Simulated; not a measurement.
# Br6C2, r2SCAN: a self-consistent calculation at fixed positions

Program: an electronic-structure code (development build), plane waves with its own PAW datasets. The cell is a known structure type with other elements put in, at an estimated volume. It was generated, and needn't be a real material.

## Input

Lengths are in Å, energies in eV and positions fractional. Keys for the starting density, mixing and convergence are left out.

```yaml
crystal:
  lattice:
    - [6.417386, 0.0, 0.0]
    - [-3.208693, 5.55762, 0.0]
    - [0.0, 0.0, 6.8762]
  atoms:
    - { symbol: Br, position: [0.3333, 0.0, 0.25] }
    - { symbol: Br, position: [0.3333, 0.3333, 0.75] }
    - { symbol: Br, position: [0.0, 0.3333, 0.25] }
    - { symbol: Br, position: [0.6667, 0.0, 0.75] }
    - { symbol: Br, position: [0.6667, 0.6667, 0.25] }
    - { symbol: Br, position: [0.0, 0.6667, 0.75] }
    - { symbol: C, position: [0.3333, 0.6667, 0.25] }
    - { symbol: C, position: [0.6666, 0.3333, 0.75] }
kpoints:
  mp_grid: { grid: [3, 3, 3], shift: [0.0, 0.0, 0.5] }
magnetization:
  spin_polarized: false
scf:
  occupations: { method: fermi_dirac }
  lower_state_search: "off"
hamiltonian:
  pseudopotentials: { kind: paw }
  xc: r2scan
basis:
  ecutwfc: 500
```

## Result

- Free energy: -17252.6111 eV per cell, -2156.5764 eV per atom (its zero depends on the PAW datasets)
- Energy extrapolated to zero smearing: -17252.4486 eV per cell
- Valence electrons: 50
- k-points at the start of the run: 10
- Spin: not polarised

Electrons near each atom are the smooth valence density's integral over a sphere (radii in Å: Br 1.40, C 1.06). The spheres may overlap, only waves up to 11 Å⁻¹ are summed, and the values aren't ionic charges.

| Atom | Electrons |
|---|---|
| Br 1 | 5.94 |
| Br 2 | 5.94 |
| Br 3 | 5.94 |
| Br 4 | 5.94 |
| Br 5 | 5.94 |
| Br 6 | 5.94 |
| C 7 | 3.20 |
| C 8 | 3.20 |

Long-wave Fourier components of the smooth valence density, as its integral over the cell times exp(-iG·r), in electrons:

| h k l | d, Å | Re | Im |
|---|---|---|---|
| 0 1 0 | 5.558 | -3.21 | 0.00 |
| 1 0 0 | 5.558 | -3.21 | 0.00 |
| 1 -1 0 | 5.558 | -3.21 | 0.00 |
| 0 1 1 | 4.322 | 4.93 | 0.00 |
| 0 1 -1 | 4.322 | -4.93 | 0.00 |
| 1 0 1 | 4.322 | -4.93 | 0.00 |
| 1 0 -1 | 4.322 | 4.93 | 0.00 |
| 1 -1 1 | 4.322 | 4.93 | 0.00 |
| 1 -1 -1 | 4.322 | -4.93 | 0.00 |
| 0 0 2 | 3.438 | -25.4 | 0.00 |
| 1 1 0 | 3.209 | -4.91 | 0.00 |
| 1 -2 0 | 3.209 | -4.91 | 0.00 |
| 2 -1 0 | 3.209 | -4.91 | 0.00 |
| 0 1 2 | 2.924 | 2.04 | 0.00 |

This state isn't known to be the ground state.
